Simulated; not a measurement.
# Pd3Tl3Dy3, PBE: a self-consistent calculation at fixed positions

Program: an electronic-structure code (development build), plane waves with its own PAW datasets. The cell matches entry 1524359 of the Crystallography Open Database, at 1.025 times its volume per atom.

## Input

Lengths are in Å, energies in eV and positions fractional. Keys for the starting density, mixing and convergence are left out.

```yaml
crystal:
  lattice:
    - [7.78411094, 0.0, 0.0]
    - [-3.89205547, 6.74124174, 0.0]
    - [0.0, 0.0, 3.76097588]
  atoms:
    - { symbol: Pd, position: [0.0, 0.0, 0.5], spin: 1.0 }
    - { symbol: Pd, position: [0.3333, 0.6667, 0.0], spin: 1.0 }
    - { symbol: Pd, position: [0.6667, 0.3333, 0.0], spin: 1.0 }
    - { symbol: Tl, position: [0.245, 0.0, 0.0], spin: 0.0 }
    - { symbol: Tl, position: [0.755, 0.755, 0.0], spin: 0.0 }
    - { symbol: Tl, position: [0.0, 0.245, 0.0], spin: 0.0 }
    - { symbol: Dy, position: [0.585, 0.0, 0.5], spin: 5.0 }
    - { symbol: Dy, position: [0.415, 0.415, 0.5], spin: 5.0 }
    - { symbol: Dy, position: [0.0, 0.585, 0.5], spin: 5.0 }
kpoints:
  mp_grid: { grid: [3, 3, 5], shift: [0.0, 0.0, 0.0] }
magnetization:
  spin_polarized: true
scf:
  occupations: { method: methfessel_paxton, width: 0.0853 }
hamiltonian:
  pseudopotentials: { kind: paw }
  xc: pbe
basis:
  ecutwfc: 420
```

## Result

- Free energy: -87072.0670 eV per cell, -9674.6741 eV per atom (its zero depends on the PAW datasets)
- Energy extrapolated to zero smearing: -87072.0632 eV per cell
- Valence electrons: 153
- k-points at the start of the run: 23 (the crystal's symmetry wasn't imposed)
- Spin: collinear
- Total spin moment of the cell: about 13.8 μB

Electrons near each atom are the smooth valence density's integral over a sphere (radii in Å: Pd 1.40, Tl 1.40, Dy 1.40). The spheres may overlap, only waves up to 11 Å⁻¹ are summed, and the values aren't ionic charges. The spin moments are the program's own, from other spheres that don't overlap.

| Atom | Electrons | Spin moment, μB |
|---|---|---|
| Pd 1 | 17.56 | -0.01 |
| Pd 2 | 17.33 | -0.01 |
| Pd 3 | 17.33 | -0.01 |
| Tl 4 | 11.48 | -0.01 |
| Tl 5 | 11.48 | -0.01 |
| Tl 6 | 11.48 | -0.01 |
| Dy 7 | 17.81 | 4.59 |
| Dy 8 | 17.81 | 4.59 |
| Dy 9 | 17.81 | 4.59 |

Long-wave Fourier components of the smooth valence density, as its integral over the cell times exp(-iG·r), in electrons:

| h k l | d, Å | Re | Im |
|---|---|---|---|
| 0 1 0 | 6.741 | -0.88 | 0.00 |
| 1 0 0 | 6.741 | -0.88 | 0.00 |
| 1 -1 0 | 6.741 | -0.90 | 0.00 |
| 1 1 0 | 3.892 | 14.9 | 11.0 |
| 1 -2 0 | 3.892 | 14.9 | 11.0 |
| 2 -1 0 | 3.892 | 14.9 | -11.0 |
| 0 0 1 | 3.761 | -4.26 | 0.00 |
| 0 2 0 | 3.371 | 18.9 | 0.00 |
| 2 0 0 | 3.371 | 18.9 | 0.00 |
| 2 -2 0 | 3.371 | 19.0 | 0.00 |
| 0 1 1 | 3.284 | -7.34 | 0.00 |
| 0 1 -1 | 3.284 | -7.35 | 0.00 |
| 1 0 1 | 3.284 | -7.35 | 0.00 |
| 1 0 -1 | 3.284 | -7.34 | 0.00 |

A later search on this cell and these settings reached a state 3.2 meV per atom lower, so the state above isn't the ground state. An open f shell has many self-consistent states, and a run often ends in a higher one.
